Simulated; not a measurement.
# Be2P, r2SCAN: a self-consistent calculation at fixed positions

Program: an electronic-structure code (development build), plane waves with its own PAW datasets. The cell is a known structure type with other elements put in, then strained and with its atoms displaced. It was generated, and needn't be a real material.

## Input

Lengths are in Å, energies in eV and positions fractional. Keys for the starting density, mixing and convergence are left out.

```yaml
crystal:
  lattice:
    - [0.045312, 2.239253, 2.400759]
    - [2.454782, -0.028019, 2.47409]
    - [2.539691, 2.397494, -0.112929]
  atoms:
    - { symbol: Be, position: [0.209864, 0.282324, 0.269643] }
    - { symbol: Be, position: [0.740544, 0.744692, 0.725365] }
    - { symbol: P, position: [0.982056, 0.019997, 0.995031] }
kpoints:
  mp_grid: { grid: [7, 6, 6], shift: [0.5, 0.0, 0.0] }
magnetization:
  spin_polarized: false
scf:
  occupations: { method: fermi_dirac }
  lower_state_search: "off"
hamiltonian:
  pseudopotentials: { kind: paw }
  xc: r2scan
basis:
  ecutwfc: 500
```

## Result

- Free energy: -944.8491 eV per cell, -314.9497 eV per atom (its zero depends on the PAW datasets)
- Energy extrapolated to zero smearing: -944.8313 eV per cell
- Valence electrons: 9
- k-points at the start of the run: 128
- Spin: not polarised

Electrons near each atom are the smooth valence density's integral over a sphere (radii in Å: Be 1.31, P 1.39). The spheres may overlap, only waves up to 11 Å⁻¹ are summed, and the values aren't ionic charges.

| Atom | Electrons |
|---|---|
| Be 1 | 2.73 |
| Be 2 | 2.75 |
| P 3 | 5.42 |

Long-wave Fourier components of the smooth valence density, as its integral over the cell times exp(-iG·r), in electrons:

| h k l | d, Å | Re | Im |
|---|---|---|---|
| 0 0 1 | 2.945 | 1.58 | 0.06 |
| 0 1 0 | 2.810 | 1.43 | -0.19 |
| 1 1 1 | 2.767 | 1.70 | 0.04 |
| 1 0 0 | 2.694 | 1.49 | 0.17 |
| 1 1 0 | 2.488 | 0.43 | -0.08 |
| 0 1 1 | 2.472 | 0.46 | -0.06 |
| 1 0 1 | 2.325 | 0.38 | 0.04 |
| 0 1 -1 | 1.768 | -0.06 | 0.01 |
| 1 0 -1 | 1.765 | -0.03 | 0.00 |
| 1 2 1 | 1.742 | -0.07 | 0.00 |
| 1 1 2 | 1.740 | -0.09 | 0.00 |
| 1 -1 0 | 1.650 | -0.27 | -0.06 |
| 2 1 1 | 1.637 | -0.25 | -0.04 |
| 1 1 -1 | 1.538 | -0.24 | 0.00 |

This state isn't known to be the ground state.
